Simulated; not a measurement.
# Rh3Ge3Tm3, r2SCAN: a self-consistent calculation at fixed positions

Program: an electronic-structure code (development build), plane waves with its own PAW datasets. The cell is a known structure type with other elements put in, then strained and with its atoms displaced. It was generated, and needn't be a real material.

## Input

Lengths are in Å, energies in eV and positions fractional. Keys for the starting density, mixing and convergence are left out.

```yaml
crystal:
  lattice:
    - [3.584023, 6.43464, 0.031084]
    - [-3.360029, 6.305317, 0.008853]
    - [0.011321, 0.011741, 3.739439]
  atoms:
    - { symbol: Rh, position: [0.006749, 0.992397, 0.502594] }
    - { symbol: Ge, position: [0.734383, 0.257743, 0.018164] }
    - { symbol: Ge, position: [0.262664, 0.990328, 0.010153] }
    - { symbol: Ge, position: [0.998743, 0.747596, 0.000514] }
    - { symbol: Tm, position: [0.413863, 0.59231, 0.496005] }
    - { symbol: Tm, position: [0.589954, 0.000561, 0.502867] }
    - { symbol: Tm, position: [0.9921, 0.417561, 0.50261] }
    - { symbol: Rh, position: [0.325818, 0.332815, 0.006656] }
    - { symbol: Rh, position: [0.665844, 0.66078, 0.006259] }
kpoints:
  mp_grid: { grid: [3, 3, 5], shift: [0.0, 0.0, 0.5] }
magnetization:
  spin_polarized: false
scf:
  occupations: { method: fermi_dirac, width: 0.1477 }
  lower_state_search: standard
hamiltonian:
  pseudopotentials: { kind: paw }
  xc: r2scan
basis:
  ecutwfc: 500
```

## Result

- Free energy: -70928.2346 eV per cell, -7880.9150 eV per atom (its zero depends on the PAW datasets)
- Energy extrapolated to zero smearing: -70927.3191 eV per cell
- Valence electrons: 162
- k-points at the start of the run: 23
- Spin: not polarised

Electrons near each atom are the smooth valence density's integral over a sphere (radii in Å: Rh 1.40, Ge 1.40, Tm 1.40). The spheres may overlap, only waves up to 11 Å⁻¹ are summed, and the values aren't ionic charges.

| Atom | Electrons |
|---|---|
| Rh 1 | 16.47 |
| Ge 2 | 13.05 |
| Ge 3 | 13.09 |
| Ge 4 | 13.10 |
| Tm 5 | 21.02 |
| Tm 6 | 21.01 |
| Tm 7 | 21.01 |
| Rh 8 | 16.38 |
| Rh 9 | 16.45 |

Long-wave Fourier components of the smooth valence density, as its integral over the cell times exp(-iG·r), in electrons:

| h k l | d, Å | Re | Im |
|---|---|---|---|
| 1 1 0 | 6.367 | -2.20 | -0.79 |
| 1 0 0 | 6.189 | -3.59 | 0.49 |
| 0 1 0 | 6.004 | -3.21 | 2.19 |
| 0 0 1 | 3.739 | -7.87 | -2.63 |
| 2 1 0 | 3.681 | 2.46 | -10.6 |
| 1 2 0 | 3.564 | 5.93 | 15.3 |
| 1 -1 0 | 3.470 | 1.87 | 8.84 |
| 1 1 1 | 3.233 | -2.70 | -0.84 |
| 1 1 -1 | 3.216 | -1.50 | 1.90 |
| 1 0 1 | 3.212 | -2.50 | 0.21 |
| 1 0 -1 | 3.189 | -2.64 | -2.06 |
| 2 2 0 | 3.183 | 20.1 | -1.31 |
| 0 1 -1 | 3.177 | -1.37 | -1.38 |
| 0 1 1 | 3.171 | -2.87 | -0.41 |

This state isn't known to be the ground state.
